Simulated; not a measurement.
# YZn, a composed functional: a self-consistent calculation at fixed positions

Program: an electronic-structure code (development build), plane waves with its own PAW datasets. The cell matches entry 1527222 of the Crystallography Open Database, at 0.984 times its volume per atom.

## Input

Lengths are in Å, energies in eV and positions fractional. Keys for the starting density, mixing and convergence are left out.

```yaml
crystal:
  lattice:
    - [3.557581, 0.0, 0.0]
    - [0.0, 3.557581, 0.0]
    - [0.0, 0.0, 3.557581]
  atoms:
    - { symbol: "Y", position: [0.0, 0.0, 0.0] }
    - { symbol: Zn, position: [0.5, 0.5, 0.5] }
kpoints:
  mp_grid: { grid: [3, 3, 3], shift: [0, 0, 0] }
magnetization:
  spin_polarized: false
scf:
  occupations: { method: fermi_dirac }
hamiltonian:
  pseudopotentials: { kind: paw }
  xc: { preset: r2scan0, exx: 0.281 }
basis:
  ecutwfc: 500
```

## Result

The hybrid ran on the mesh above. Its free energy and density were then corrected to a 5×5×5 mesh, by adding the change that an r2SCAN run showed between the two meshes.

- Free energy: -7183.9622 eV per cell, -3591.9811 eV per atom (its zero depends on the PAW datasets)
- Valence electrons: 23
- k-points at the start of the run: 4
- Spin: not polarised

Electrons near each atom are the smooth valence density's integral over a sphere (radii in Å: Y 1.40, Zn 1.40). The spheres may overlap, only waves up to 11 Å⁻¹ are summed, and the values aren't ionic charges.

| Atom | Electrons |
|---|---|
| Y 1 | 8.86 |
| Zn 2 | 11.29 |

Long-wave Fourier components of the smooth valence density, as its integral over the cell times exp(-iG·r), in electrons:

| h k l | d, Å | Re | Im |
|---|---|---|---|
| 0 0 1 | 3.558 | -3.10 | 0.00 |
| 0 1 0 | 3.558 | -3.10 | 0.00 |
| 1 0 0 | 3.558 | -3.10 | 0.00 |
| 0 1 1 | 2.516 | 11.7 | 0.00 |
| 0 1 -1 | 2.516 | 11.7 | 0.00 |
| 1 0 1 | 2.516 | 11.7 | 0.00 |
| 1 0 -1 | 2.516 | 11.7 | 0.00 |
| 1 1 0 | 2.516 | 11.7 | 0.00 |
| 1 -1 0 | 2.516 | 11.7 | 0.00 |
| 1 1 1 | 2.054 | -3.40 | 0.00 |
| 1 1 -1 | 2.054 | -3.40 | 0.00 |
| 1 -1 1 | 2.054 | -3.40 | 0.00 |
| 1 -1 -1 | 2.054 | -3.40 | 0.00 |
| 0 0 2 | 1.779 | 8.00 | 0.00 |

A later search on this cell and these settings reached a state 19 meV per atom lower, so the state above isn't the ground state.
